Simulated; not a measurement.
# Eu3NdAu2Ge6, PBE: a self-consistent calculation at fixed positions

Program: an electronic-structure code (development build), plane waves with its own PAW datasets. The cell is a crystal's, with a point defect. It was generated, and needn't be a real material.

## Input

Lengths are in Å, energies in eV and positions fractional. Keys for the starting density, mixing and convergence are left out.

```yaml
crystal:
  lattice:
    - [-4.342833, 7.300757, -0.035226]
    - [4.585641, 0.118846, 4.560898]
    - [4.760519, 7.541921, 0.029497]
  atoms:
    - { symbol: Eu, position: [0.224002, 0.522964, 0.747007] }
    - { symbol: Eu, position: [0.725309, 0.501895, 0.291394] }
    - { symbol: Nd, position: [0.258707, 0.514486, 0.24297] }
    - { symbol: Eu, position: [0.800573, 0.524456, 0.745957] }
    - { symbol: Au, position: [0.661235, 0.0077, 0.676492] }
    - { symbol: Au, position: [0.318179, 0.022512, 0.325173] }
    - { symbol: Ge, position: [0.141851, 0.00443, 0.190417] }
    - { symbol: Ge, position: [0.869018, 0.031892, 0.793134] }
    - { symbol: Ge, position: [0.890883, 0.118701, 0.278445] }
    - { symbol: Ge, position: [0.126611, 0.998096, 0.652397] }
    - { symbol: Ge, position: [0.685938, 0.989128, 0.179948] }
    - { symbol: Ge, position: [0.345795, 0.003842, 0.836489] }
kpoints:
  mp_grid: { grid: [3, 4, 3], shift: [0.0, 0.5, 0.0] }
magnetization:
  spin_polarized: false
scf:
  occupations: { method: fermi_dirac }
  lower_state_search: "off"
hamiltonian:
  pseudopotentials: { kind: paw }
  xc: pbe
basis:
  ecutwfc: 420
```

## Result

- Free energy: -85682.4004 eV per cell, -7140.2000 eV per atom (its zero depends on the PAW datasets)
- Energy extrapolated to zero smearing: -85680.7368 eV per cell
- Valence electrons: 187
- k-points at the start of the run: 18
- Spin: not polarised

Electrons near each atom are the smooth valence density's integral over a sphere (radii in Å: Eu 1.40, Nd 1.40, Au 1.40, Ge 1.40). The spheres may overlap, only waves up to 11 Å⁻¹ are summed, and the values aren't ionic charges.

| Atom | Electrons |
|---|---|
| Eu 1 | 14.67 |
| Eu 2 | 14.66 |
| Nd 3 | 11.45 |
| Eu 4 | 14.70 |
| Au 5 | 17.97 |
| Au 6 | 18.01 |
| Ge 7 | 13.11 |
| Ge 8 | 13.31 |
| Ge 9 | 13.06 |
| Ge 10 | 13.31 |
| Ge 11 | 12.91 |
| Ge 12 | 12.88 |

Long-wave Fourier components of the smooth valence density, as its integral over the cell times exp(-iG·r), in electrons:

| h k l | d, Å | Re | Im |
|---|---|---|---|
| 1 0 1 | 7.413 | -7.15 | 3.53 |
| 0 1 1 | 6.009 | -10.2 | -0.13 |
| 0 0 1 | 5.938 | -8.50 | 1.39 |
| 1 -1 0 | 5.845 | -4.75 | 0.20 |
| 1 0 0 | 5.771 | 11.1 | 1.03 |
| 1 -1 -1 | 4.546 | 7.42 | 16.5 |
| 0 1 0 | 4.528 | 49.2 | -7.96 |
| 1 1 2 | 4.000 | 17.6 | -3.14 |
| 1 0 2 | 3.981 | -2.41 | -14.9 |
| 0 1 2 | 3.973 | -10.1 | -6.39 |
| 1 -1 1 | 3.867 | -7.05 | -2.74 |
| 1 1 1 | 3.862 | -18.4 | -4.75 |
| 2 -1 1 | 3.856 | 4.26 | 20.4 |
| 2 0 1 | 3.833 | 1.29 | 11.0 |

This state isn't known to be the ground state.
